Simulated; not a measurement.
# HfLi2F6, LDA: a self-consistent calculation at fixed positions

Program: an electronic-structure code (development build), plane waves with its own PAW datasets. The cell is a known structure type with other elements put in, at an estimated volume, with no exact symmetry. It was generated, and needn't be a real material.

## Input

Lengths are in Å, energies in eV and positions fractional. Keys for the starting density, mixing and convergence are left out.

```yaml
crystal:
  lattice:
    - [2.53157245, 4.25924009, 0.01975079]
    - [-2.48610611, 4.23298957, 0.06021034]
    - [-0.03777585, 0.04310461, 4.44799551]
  atoms:
    - { symbol: Hf, position: [0.986927, 0.01417, 0.014461] }
    - { symbol: Li, position: [0.340252, 0.328028, 0.507376] }
    - { symbol: Li, position: [0.670142, 0.668184, 0.497841] }
    - { symbol: F, position: [0.022471, 0.314344, 0.240384] }
    - { symbol: F, position: [0.667302, 0.001441, 0.238969] }
    - { symbol: F, position: [0.343916, 0.667517, 0.253011] }
    - { symbol: F, position: [0.681192, 0.332868, 0.719002] }
    - { symbol: F, position: [0.304728, 0.99447, 0.734108] }
    - { symbol: F, position: [0.013688, 0.684524, 0.736049] }
kpoints:
  mp_grid: { grid: [4, 4, 4], shift: [0.5, 0.0, 0.0] }
magnetization:
  spin_polarized: false
scf:
  occupations: { method: fermi_dirac }
  lower_state_search: "off"
hamiltonian:
  pseudopotentials: { kind: paw }
  xc: lda
basis:
  ecutwfc: 420
```

## Result

- Free energy: -20656.8780 eV per cell, -2295.2087 eV per atom (its zero depends on the PAW datasets)
- Energy extrapolated to zero smearing: -20656.8780 eV per cell
- Valence electrons: 74
- k-points at the start of the run: 32
- Spin: not polarised

Electrons near each atom are the smooth valence density's integral over a sphere (radii in Å: Hf 1.40, Li 1.40, F 0.96). The spheres may overlap, only waves up to 11 Å⁻¹ are summed, and the values aren't ionic charges.

| Atom | Electrons |
|---|---|
| Hf 1 | 24.89 |
| Li 2 | 3.65 |
| Li 3 | 3.70 |
| F 4 | 6.79 |
| F 5 | 6.79 |
| F 6 | 6.73 |
| F 7 | 6.74 |
| F 8 | 6.76 |
| F 9 | 6.74 |

Long-wave Fourier components of the smooth valence density, as its integral over the cell times exp(-iG·r), in electrons:

| h k l | d, Å | Re | Im |
|---|---|---|---|
| 0 0 1 | 4.447 | 14.7 | -1.89 |
| 1 0 0 | 4.340 | 19.5 | 0.31 |
| 0 1 0 | 4.299 | 19.7 | -1.66 |
| 1 1 0 | 4.245 | 20.6 | -1.03 |
| 0 1 1 | 3.129 | 19.0 | -3.13 |
| 1 0 -1 | 3.113 | 19.5 | 1.22 |
| 1 1 1 | 3.101 | 18.3 | 0.44 |
| 1 0 1 | 3.099 | 20.1 | 1.45 |
| 0 1 -1 | 3.054 | 20.5 | 0.15 |
| 1 1 -1 | 3.042 | 18.0 | -0.32 |
| 1 -1 0 | 2.509 | 5.54 | 2.96 |
| 2 1 0 | 2.477 | 3.21 | 1.45 |
| 1 2 0 | 2.454 | 3.43 | -0.81 |
| 0 0 2 | 2.224 | -9.37 | -6.91 |

This state isn't known to be the ground state.
